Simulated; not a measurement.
# AuMg, a composed functional: a self-consistent calculation at fixed positions

Program: an electronic-structure code (development build), plane waves with its own PAW datasets. The cell is a known structure type with other elements put in, then strained and with its atoms displaced. It was generated, and needn't be a real material.

## Input

Lengths are in Å, energies in eV and positions fractional. Keys for the starting density, mixing and convergence are left out.

```yaml
crystal:
  lattice:
    - [3.345796, 0.04991, -0.080906]
    - [0.04991, 3.407261, 0.029028]
    - [-0.080906, 0.029028, 3.307814]
  atoms:
    - { symbol: Au, position: [0.521451, 0.490613, 0.486814] }
    - { symbol: Mg, position: [0.031363, 0.982317, 0.039699] }
kpoints:
  mp_grid: { grid: [5, 5, 5], shift: [0.5, 0.0, 0.5] }
magnetization:
  spin_polarized: false
scf:
  occupations: { method: fermi_dirac, width: 0.1112 }
  lower_state_search: "off"
hamiltonian:
  pseudopotentials: { kind: paw }
  xc: { exchange: r2scan, correlation: pbesol }
basis:
  ecutwfc: 500
```

## Result

- Free energy: -15106.8030 eV per cell, -7553.4015 eV per atom (its zero depends on the PAW datasets)
- Energy extrapolated to zero smearing: -15106.7942 eV per cell
- Valence electrons: 29
- k-points at the start of the run: 63
- Spin: not polarised

Electrons near each atom are the smooth valence density's integral over a sphere (radii in Å: Au 1.40, Mg 1.40). The spheres may overlap, only waves up to 11 Å⁻¹ are summed, and the values aren't ionic charges.

| Atom | Electrons |
|---|---|
| Au 1 | 17.88 |
| Mg 2 | 8.94 |

Long-wave Fourier components of the smooth valence density, as its integral over the cell times exp(-iG·r), in electrons:

| h k l | d, Å | Re | Im |
|---|---|---|---|
| 0 1 0 | 3.406 | -5.58 | 0.07 |
| 1 0 0 | 3.342 | -5.47 | 0.26 |
| 0 0 1 | 3.304 | -5.55 | -2.92 |
| 1 1 0 | 2.422 | 15.6 | -1.25 |
| 1 0 -1 | 2.409 | 15.4 | -1.66 |
| 0 1 1 | 2.394 | 15.4 | 0.42 |
| 0 1 -1 | 2.350 | 14.8 | 2.00 |
| 1 -1 0 | 2.350 | 14.8 | -3.63 |
| 1 0 1 | 2.294 | 14.2 | -3.12 |
| 1 1 -1 | 1.975 | -1.14 | 2.03 |
| 1 -1 -1 | 1.959 | -0.84 | 1.52 |
| 1 1 1 | 1.933 | -1.29 | -1.91 |
| 1 -1 1 | 1.874 | -1.52 | -2.23 |
| 0 2 0 | 1.703 | 10.2 | 1.74 |

This state isn't known to be the ground state.
